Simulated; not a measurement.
# Os4, r2SCAN: a self-consistent calculation at fixed positions

Program: an electronic-structure code (development build), plane waves with its own PAW datasets. The cell is strained, with displaced atoms. It was generated, and needn't be a real material.

## Input

Lengths are in Å, energies in eV and positions fractional. Keys for the starting density, mixing and convergence are left out.

```yaml
crystal:
  lattice:
    - [-1.966459, -0.063272, 2.02599]
    - [1.843279, -3.883457, 2.029354]
    - [2.038999, 3.952633, 1.971986]
  atoms:
    - { symbol: Os, position: [0.051769, 0.974478, 0.944685] }
    - { symbol: Os, position: [0.896539, 0.500928, 0.509863] }
    - { symbol: Os, position: [0.493437, 0.014479, 0.473877] }
    - { symbol: Os, position: [0.492273, 0.490834, 0.048628] }
kpoints:
  mp_grid: { grid: [6, 4, 4], shift: [0.0, 0.0, 0.0] }
magnetization:
  spin_polarized: false
scf:
  occupations: { method: tetrahedron }
  lower_state_search: "off"
hamiltonian:
  pseudopotentials: { kind: paw }
  xc: r2scan
basis:
  ecutwfc: 500
```

## Result

- Free energy: -45588.6197 eV per cell, -11397.1549 eV per atom (its zero depends on the PAW datasets)
- Valence electrons: 64
- k-points at the start of the run: 52
- Spin: not polarised

Electrons near each atom are the smooth valence density's integral over a sphere (radii in Å: Os 1.40). The spheres may overlap, only waves up to 11 Å⁻¹ are summed, and the values aren't ionic charges.

| Atom | Electrons |
|---|---|
| Os 1 | 14.91 |
| Os 2 | 15.03 |
| Os 3 | 14.95 |
| Os 4 | 14.96 |

Long-wave Fourier components of the smooth valence density, as its integral over the cell times exp(-iG·r), in electrons:

| h k l | d, Å | Re | Im |
|---|---|---|---|
| 0 0 1 | 4.596 | -1.13 | -0.77 |
| 0 1 0 | 4.484 | -0.18 | 0.20 |
| 0 1 -1 | 3.914 | 0.88 | -2.65 |
| 1 0 0 | 2.820 | -2.16 | 1.68 |
| 0 1 1 | 2.786 | -0.81 | 5.00 |
| 1 1 0 | 2.444 | 1.30 | -4.33 |
| 1 0 -1 | 2.405 | 0.55 | -12.1 |
| 1 0 1 | 2.402 | 1.25 | -0.50 |
| 0 1 -2 | 2.387 | -0.02 | -11.3 |
| 0 2 -1 | 2.340 | -0.23 | 4.45 |
| 1 1 -1 | 2.339 | 23.3 | 2.29 |
| 1 -1 0 | 2.334 | 0.66 | -8.07 |
| 0 0 2 | 2.298 | 22.6 | 1.70 |
| 0 2 0 | 2.242 | 24.2 | 1.45 |

This state isn't known to be the ground state.
